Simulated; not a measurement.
# LaIn, PBE0: a self-consistent calculation at fixed positions

Program: an electronic-structure code (development build), plane waves with its own PAW datasets. The cell is a known structure type with other elements put in, at an estimated volume. It was generated, and needn't be a real material.

## Input

Lengths are in Å, energies in eV and positions fractional. Keys for the starting density, mixing and convergence are left out.

```yaml
crystal:
  lattice:
    - [3.893375, 0.0, 0.0]
    - [0.0, 3.893375, 0.0]
    - [0.0, 0.0, 3.893375]
  atoms:
    - { symbol: La, position: [0.0, 0.0, 0.0] }
    - { symbol: In, position: [0.5, 0.5, 0.5] }
kpoints:
  mp_grid: { grid: [3, 3, 3], shift: [0, 0, 0] }
magnetization:
  spin_polarized: false
scf:
  occupations: { method: gaussian, width: 0.0654 }
hamiltonian:
  pseudopotentials: { kind: paw }
  xc: pbe0
basis:
  ecutwfc: 420
```

## Result

The hybrid ran on the mesh above. Its free energy and density were then corrected to a 5×5×5 mesh, by adding the change that a PBE run showed between the two meshes.

- Free energy: -11855.6888 eV per cell, -5927.8444 eV per atom (its zero depends on the PAW datasets)
- Valence electrons: 24
- k-points at the start of the run: 4
- Spin: not polarised

Electrons near each atom are the smooth valence density's integral over a sphere (radii in Å: La 1.40, In 1.40). The spheres may overlap, only waves up to 11 Å⁻¹ are summed, and the values aren't ionic charges.

| Atom | Electrons |
|---|---|
| La 1 | 8.19 |
| In 2 | 11.51 |

Long-wave Fourier components of the smooth valence density, as its integral over the cell times exp(-iG·r), in electrons:

| h k l | d, Å | Re | Im |
|---|---|---|---|
| 0 0 1 | 3.893 | -3.52 | 0.00 |
| 0 1 0 | 3.893 | -3.52 | 0.00 |
| 1 0 0 | 3.893 | -3.52 | 0.00 |
| 0 1 1 | 2.753 | 10.3 | 0.00 |
| 0 1 -1 | 2.753 | 10.3 | 0.00 |
| 1 0 1 | 2.753 | 10.3 | 0.00 |
| 1 0 -1 | 2.753 | 10.3 | 0.00 |
| 1 1 0 | 2.753 | 10.3 | 0.00 |
| 1 -1 0 | 2.753 | 10.3 | 0.00 |
| 1 1 1 | 2.248 | -3.32 | 0.00 |
| 1 1 -1 | 2.248 | -3.32 | 0.00 |
| 1 -1 1 | 2.248 | -3.32 | 0.00 |
| 1 -1 -1 | 2.248 | -3.32 | 0.00 |
| 0 0 2 | 1.947 | 5.89 | 0.00 |

This state isn't known to be the ground state.
